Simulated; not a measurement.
# Gd8Ir2, r2SCAN: a self-consistent calculation at fixed positions

Program: an electronic-structure code (development build), plane waves with its own PAW datasets. The cell is a known structure type with other elements put in, then strained and with its atoms displaced. It was generated, and needn't be a real material.

## Input

Lengths are in Å, energies in eV and positions fractional. Keys for the starting density, mixing and convergence are left out.

```yaml
crystal:
  lattice:
    - [-4.364856, 4.331288, 4.045879]
    - [4.341743, -4.320452, 4.008943]
    - [4.386637, 4.342233, -4.034089]
  atoms:
    - { symbol: Gd, position: [0.246599, 0.95489, 0.323091] }
    - { symbol: Gd, position: [0.695132, 0.901481, 0.187671] }
    - { symbol: Gd, position: [0.61208, 0.918964, 0.684838] }
    - { symbol: Gd, position: [0.677063, 0.468182, 0.80135] }
    - { symbol: Gd, position: [0.506568, 0.306422, 0.174611] }
    - { symbol: Gd, position: [0.058613, 0.766929, 0.686989] }
    - { symbol: Gd, position: [0.143901, 0.329561, 0.826547] }
    - { symbol: Gd, position: [0.06541, 0.36256, 0.297791] }
    - { symbol: Ir, position: [0.99071, 0.007424, 0.988805] }
    - { symbol: Ir, position: [0.739155, 0.238343, 0.503805] }
kpoints:
  mp_grid: { grid: [3, 3, 3], shift: [0.0, 0.5, 0.5] }
magnetization:
  spin_polarized: false
scf:
  occupations: { method: fermi_dirac, width: 0.0662 }
  lower_state_search: standard
hamiltonian:
  pseudopotentials: { kind: paw }
  xc: r2scan
basis:
  ecutwfc: 500
```

## Result

- Free energy: -98606.8758 eV per cell, -9860.6876 eV per atom (its zero depends on the PAW datasets)
- Energy extrapolated to zero smearing: -98606.7022 eV per cell
- Valence electrons: 178
- k-points at the start of the run: 14
- Spin: not polarised

Electrons near each atom are the smooth valence density's integral over a sphere (radii in Å: Gd 1.40, Ir 1.40). The spheres may overlap, only waves up to 11 Å⁻¹ are summed, and the values aren't ionic charges.

| Atom | Electrons |
|---|---|
| Gd 1 | 15.91 |
| Gd 2 | 15.97 |
| Gd 3 | 15.94 |
| Gd 4 | 15.94 |
| Gd 5 | 15.92 |
| Gd 6 | 15.90 |
| Gd 7 | 15.90 |
| Gd 8 | 15.97 |
| Ir 9 | 16.28 |
| Ir 10 | 16.23 |

Long-wave Fourier components of the smooth valence density, as its integral over the cell times exp(-iG·r), in electrons:

| h k l | d, Å | Re | Im |
|---|---|---|---|
| 0 0 1 | 6.168 | 1.44 | 1.54 |
| 1 -1 0 | 6.137 | 0.97 | 0.50 |
| 1 0 -1 | 5.936 | 16.4 | -12.8 |
| 1 0 0 | 5.910 | 13.0 | 15.4 |
| 0 1 0 | 5.902 | 20.5 | -22.1 |
| 0 1 -1 | 5.894 | 15.9 | 12.8 |
| 1 -1 -1 | 4.364 | 36.2 | 3.14 |
| 1 -1 1 | 4.337 | 41.9 | 4.82 |
| 1 1 -1 | 4.027 | -0.20 | -0.10 |
| 1 0 -2 | 3.520 | -15.0 | -12.4 |
| 2 -1 -1 | 3.512 | -10.5 | -6.53 |
| 0 1 1 | 3.509 | -14.8 | -15.3 |
| 0 1 -2 | 3.504 | -8.50 | 7.87 |
| 1 0 1 | 3.504 | -6.51 | 5.76 |

This state isn't known to be the ground state.
